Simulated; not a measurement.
# Ba4Cu4Zn2, r2SCAN: a self-consistent calculation at fixed positions

Program: an electronic-structure code (development build), plane waves with its own PAW datasets. The cell is a known structure type with other elements put in, then strained and with its atoms displaced. It was generated, and needn't be a real material.

## Input

Lengths are in Å, energies in eV and positions fractional. Keys for the starting density, mixing and convergence are left out.

```yaml
crystal:
  lattice:
    - [0.018628, 0.058818, 6.626577]
    - [6.715276, -3.379261, 3.301908]
    - [6.664498, 3.315997, -3.264266]
  atoms:
    - { symbol: Ba, position: [0.252274, 0.033054, 0.67178] }
    - { symbol: Ba, position: [0.75523, 0.891217, 0.419776] }
    - { symbol: Ba, position: [0.121004, 0.690507, 0.079338] }
    - { symbol: Ba, position: [0.799291, 0.343321, 0.97424] }
    - { symbol: Cu, position: [0.311577, 0.771265, 0.44994] }
    - { symbol: Cu, position: [0.664128, 0.197704, 0.579097] }
    - { symbol: Cu, position: [0.147289, 0.449823, 0.777681] }
    - { symbol: Cu, position: [0.78084, 0.629816, 0.177509] }
    - { symbol: Zn, position: [0.24046, 0.496611, 0.515293] }
    - { symbol: Zn, position: [0.870832, 0.43045, 0.570657] }
kpoints:
  mp_grid: { grid: [4, 3, 3], shift: [0.0, 0.0, 0.5] }
magnetization:
  spin_polarized: false
scf:
  occupations: { method: fermi_dirac, width: 0.0356 }
  lower_state_search: "off"
hamiltonian:
  pseudopotentials: { kind: paw }
  xc: r2scan
basis:
  ecutwfc: 500
```

## Result

- Free energy: -57031.8515 eV per cell, -5703.1851 eV per atom (its zero depends on the PAW datasets)
- Energy extrapolated to zero smearing: -57031.8362 eV per cell
- Valence electrons: 140
- k-points at the start of the run: 19
- Spin: not polarised

Electrons near each atom are the smooth valence density's integral over a sphere (radii in Å: Ba 1.40, Cu 1.40, Zn 1.40). The spheres may overlap, only waves up to 11 Å⁻¹ are summed, and the values aren't ionic charges.

| Atom | Electrons |
|---|---|
| Ba 1 | 7.42 |
| Ba 2 | 7.41 |
| Ba 3 | 7.39 |
| Ba 4 | 7.33 |
| Cu 5 | 18.39 |
| Cu 6 | 18.34 |
| Cu 7 | 18.75 |
| Cu 8 | 18.42 |
| Zn 9 | 11.45 |
| Zn 10 | 11.59 |

Long-wave Fourier components of the smooth valence density, as its integral over the cell times exp(-iG·r), in electrons:

| h k l | d, Å | Re | Im |
|---|---|---|---|
| 0 1 1 | 6.690 | 29.9 | -0.92 |
| 0 1 0 | 6.052 | -35.6 | 7.30 |
| 0 0 1 | 6.006 | -38.5 | 10.8 |
| 1 1 0 | 5.951 | -5.74 | 5.72 |
| 1 0 -1 | 5.924 | -4.31 | 4.52 |
| 1 0 0 | 4.772 | 12.5 | 0.74 |
| 1 1 -1 | 4.688 | -6.78 | -6.72 |
| 1 -1 -1 | 3.890 | 46.5 | 4.98 |
| 1 1 1 | 3.880 | -32.5 | -9.08 |
| 1 2 0 | 3.858 | 38.8 | -5.61 |
| 1 0 -2 | 3.820 | -40.4 | 4.13 |
| 0 2 1 | 3.738 | -14.1 | 11.1 |
| 1 2 1 | 3.710 | -7.69 | -1.10 |
| 0 1 2 | 3.705 | -5.78 | 8.88 |

This state isn't known to be the ground state.
